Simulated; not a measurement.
# K2H8Al2, r2SCAN: a self-consistent calculation at fixed positions

Program: an electronic-structure code (development build), plane waves with its own PAW datasets. The cell is strained, with displaced atoms. It was generated, and needn't be a real material.

## Input

Lengths are in Å, energies in eV and positions fractional. Keys for the starting density, mixing and convergence are left out.

```yaml
crystal:
  lattice:
    - [-0.001113, 5.555003, -0.081067]
    - [5.533112, -0.001113, -0.013666]
    - [2.781897, 2.871248, -6.491466]
  atoms:
    - { symbol: K, position: [0.356158, 0.119841, 0.746323] }
    - { symbol: K, position: [0.62031, 0.850713, 0.256843] }
    - { symbol: H, position: [0.915585, 0.776841, 0.894101] }
    - { symbol: H, position: [0.266625, 0.208375, 0.398616] }
    - { symbol: H, position: [0.706197, 0.273849, 0.90583] }
    - { symbol: H, position: [0.852501, 0.378373, 0.414637] }
    - { symbol: H, position: [0.091601, 0.20424, 0.066233] }
    - { symbol: H, position: [0.717657, 0.778845, 0.59243] }
    - { symbol: H, position: [0.264878, 0.671126, 0.110426] }
    - { symbol: H, position: [0.247424, 0.630879, 0.546269] }
    - { symbol: Al, position: [0.840256, 0.641608, 0.729177] }
    - { symbol: Al, position: [0.158383, 0.331499, 0.245613] }
kpoints:
  mp_grid: { grid: [4, 4, 3], shift: [0.5, 0.0, 0.0] }
magnetization:
  spin_polarized: false
scf:
  occupations: { method: fermi_dirac }
  lower_state_search: "off"
hamiltonian:
  pseudopotentials: { kind: paw }
  xc: r2scan
basis:
  ecutwfc: 500
```

## Result

- Free energy: -4293.8718 eV per cell, -357.8226 eV per atom (its zero depends on the PAW datasets)
- Energy extrapolated to zero smearing: -4293.8718 eV per cell
- Valence electrons: 32
- k-points at the start of the run: 24
- Spin: not polarised

Electrons near each atom are the smooth valence density's integral over a sphere (radii in Å: K 1.40, H 0.66, Al 1.40). The spheres may overlap, only waves up to 11 Å⁻¹ are summed, and the values aren't ionic charges.

| Atom | Electrons |
|---|---|
| K 1 | 7.81 |
| K 2 | 7.83 |
| H 3 | 0.63 |
| H 4 | 0.75 |
| H 5 | 0.61 |
| H 6 | 0.65 |
| H 7 | 0.62 |
| H 8 | 0.76 |
| H 9 | 0.66 |
| H 10 | 0.61 |
| Al 11 | 2.06 |
| Al 12 | 2.26 |

Long-wave Fourier components of the smooth valence density, as the integral over the cell of the density times exp(-iG·r), in electrons:

| h k l | d, Å | Re | Im |
|---|---|---|---|
| 0 0 1 | 6.442 | -0.87 | -0.18 |
| 1 0 1 | 5.155 | 6.69 | 0.41 |
| 0 1 1 | 5.093 | 6.97 | 0.43 |
| 0 1 0 | 5.075 | 6.25 | 0.67 |
| 1 0 0 | 5.046 | -6.00 | -1.04 |
| 1 -1 0 | 3.921 | 1.73 | 0.49 |
| 1 1 1 | 3.919 | 0.51 | 0.67 |
| 1 0 2 | 3.446 | 5.23 | 0.49 |
| 0 1 2 | 3.401 | -5.11 | -0.48 |
| 0 1 -1 | 3.385 | -5.37 | -1.48 |
| 1 1 2 | 3.384 | 12.5 | 1.27 |
| 1 -1 1 | 3.375 | 12.6 | -0.39 |
| 1 0 -1 | 3.350 | -4.33 | -0.33 |
| 1 -1 -1 | 3.324 | -12.8 | -0.42 |

This state isn't known to be the ground state.
